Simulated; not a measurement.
# CoO3La, r2SCAN +U: a self-consistent calculation at fixed positions

Program: an electronic-structure code (development build), plane waves with its own PAW datasets. The cell is a known structure type with other elements put in, at an estimated volume. It was generated, and needn't be a real material.

## Input

Lengths are in Å, energies in eV and positions fractional. Keys for the starting density, mixing and convergence are left out.

```yaml
crystal:
  lattice:
    - [3.85581098, 0.0, 0.0]
    - [0.0, 3.85581098, 0.0]
    - [0.0, 0.0, 3.85581098]
  atoms:
    - { symbol: Co, position: [0.0, 0.0, 0.0], spin: 3.0 }
    - { symbol: O, position: [0.5, 0.0, 0.0] }
    - { symbol: O, position: [0.0, 0.5, 0.0] }
    - { symbol: O, position: [0.0, 0.0, 0.5] }
    - { symbol: La, position: [0.5, 0.5, 0.5] }
kpoints:
  mp_grid: { grid: [5, 5, 5], shift: [0.5, 0.5, 0.5] }
magnetization:
  spin_polarized: true
scf:
  occupations: { method: gaussian, width: 0.0104 }
hamiltonian:
  pseudopotentials: { kind: paw }
  xc: r2scan
  hubbard:
    sites: [{ species: Co, l: d, u_eff: 3.48 }]
    projectors: all-electron-ortho-atomic
basis:
  ecutwfc: 500
```

## Result

- Free energy: -13105.3118 eV per cell, -2621.0624 eV per atom (its zero depends on the PAW datasets)
- Energy extrapolated to zero smearing: -13105.3118 eV per cell
- Valence electrons: 46
- k-points at the start of the run: 63 (the crystal's symmetry wasn't imposed)
- Spin: collinear
- Total spin moment of the cell: about 2.0 μB

Electrons near each atom are the smooth valence density's integral over a sphere (radii in Å: Co 1.39, O 0.95, La 1.40). The spheres may overlap, only waves up to 11 Å⁻¹ are summed, and the values aren't ionic charges. The spin moments are the program's own, from other spheres that don't overlap.

| Atom | Electrons | Spin moment, μB |
|---|---|---|
| Co 1 | 17.62 | 2.05 |
| O 2 | 5.75 | -0.07 |
| O 3 | 5.75 | -0.08 |
| O 4 | 5.75 | -0.07 |
| La 5 | 8.01 | 0.01 |

Eigenvalues of the Hubbard occupation matrices (spin up; spin down):

- Co 1 3d: 0.82 0.84 1.00 1.00 1.00; 0.09 0.19 0.20 0.99 0.99

Long-wave Fourier components of the smooth valence density, as its integral over the cell times exp(-iG·r), in electrons:

| h k l | d, Å | Re | Im |
|---|---|---|---|
| 0 0 1 | 3.856 | 13.2 | 0.00 |
| 0 1 0 | 3.856 | 13.2 | 0.00 |
| 1 0 0 | 3.856 | 13.2 | 0.00 |
| 0 1 1 | 2.727 | 10.8 | 0.00 |
| 0 1 -1 | 2.727 | 10.9 | 0.00 |
| 1 0 1 | 2.727 | 10.9 | 0.00 |
| 1 0 -1 | 2.727 | 10.8 | 0.00 |
| 1 1 0 | 2.727 | 10.8 | 0.00 |
| 1 -1 0 | 2.727 | 10.9 | 0.00 |
| 1 1 1 | 2.226 | -2.16 | 0.00 |
| 1 1 -1 | 2.226 | -2.16 | 0.00 |
| 1 -1 1 | 2.226 | -2.11 | 0.00 |
| 1 -1 -1 | 2.226 | -2.16 | 0.00 |
| 0 0 2 | 1.928 | 19.0 | 0.00 |

This state isn't known to be the ground state.
